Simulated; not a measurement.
# PrRbSn3, r2SCAN: a self-consistent calculation at fixed positions

Program: an electronic-structure code (development build), plane waves with its own PAW datasets. The cell is a known structure type with other elements put in, at an estimated volume. It was generated, and needn't be a real material.

## Input

Lengths are in Å, energies in eV and positions fractional. Keys for the starting density, mixing and convergence are left out.

```yaml
crystal:
  lattice:
    - [0.0, 4.862287, 0.0]
    - [4.862287, 0.0, 0.0]
    - [2.431144, 2.431144, -6.05822]
  atoms:
    - { symbol: Pr, position: [0.1486, 0.1486, 0.7028] }
    - { symbol: Rb, position: [0.51808, 0.51808, 0.96384] }
    - { symbol: Sn, position: [0.89842, 0.39842, 0.20316] }
    - { symbol: Sn, position: [0.39842, 0.89842, 0.20316] }
    - { symbol: Sn, position: [0.7444, 0.7444, 0.5112] }
kpoints:
  mp_grid: { grid: [4, 4, 3], shift: [0.0, 0.0, 0.0] }
magnetization:
  spin_polarized: false
scf:
  occupations: { method: gaussian, width: 0.2409 }
hamiltonian:
  pseudopotentials: { kind: paw }
  xc: r2scan
basis:
  ecutwfc: 500
```

## Result

- Free energy: -28337.9131 eV per cell, -5667.5826 eV per atom (its zero depends on the PAW datasets)
- Energy extrapolated to zero smearing: -28337.7189 eV per cell
- Valence electrons: 64
- k-points at the start of the run: 26 (the crystal's symmetry wasn't imposed)
- Spin: not polarised

Electrons near each atom are the smooth valence density's integral over a sphere (radii in Å: Pr 1.40, Rb 1.40, Sn 1.40). The spheres may overlap, only waves up to 11 Å⁻¹ are summed, and the values aren't ionic charges.

| Atom | Electrons |
|---|---|
| Pr 1 | 10.32 |
| Rb 2 | 7.84 |
| Sn 3 | 12.29 |
| Sn 4 | 12.29 |
| Sn 5 | 12.27 |

Long-wave Fourier components of the smooth valence density, as its integral over the cell times exp(-iG·r), in electrons:

| h k l | d, Å | Re | Im |
|---|---|---|---|
| 0 0 1 | 6.058 | -1.01 | -10.8 |
| 0 1 1 | 4.513 | -1.44 | -4.54 |
| 1 0 1 | 4.513 | -1.44 | -4.54 |
| 0 1 0 | 4.513 | -1.44 | 4.54 |
| 1 0 0 | 4.513 | -1.44 | 4.54 |
| 1 -1 0 | 3.438 | 2.25 | 0.00 |
| 1 1 1 | 3.438 | 2.25 | 0.00 |
| 0 1 2 | 3.107 | -8.59 | 8.81 |
| 1 0 2 | 3.107 | -8.59 | 8.82 |
| 0 1 -1 | 3.107 | -8.59 | -8.81 |
| 1 0 -1 | 3.107 | -8.59 | -8.82 |
| 0 0 2 | 3.029 | -6.37 | -11.8 |
| 1 1 2 | 2.990 | -10.5 | 22.3 |
| 1 -1 1 | 2.990 | -10.5 | 22.3 |

This state isn't known to be the ground state.
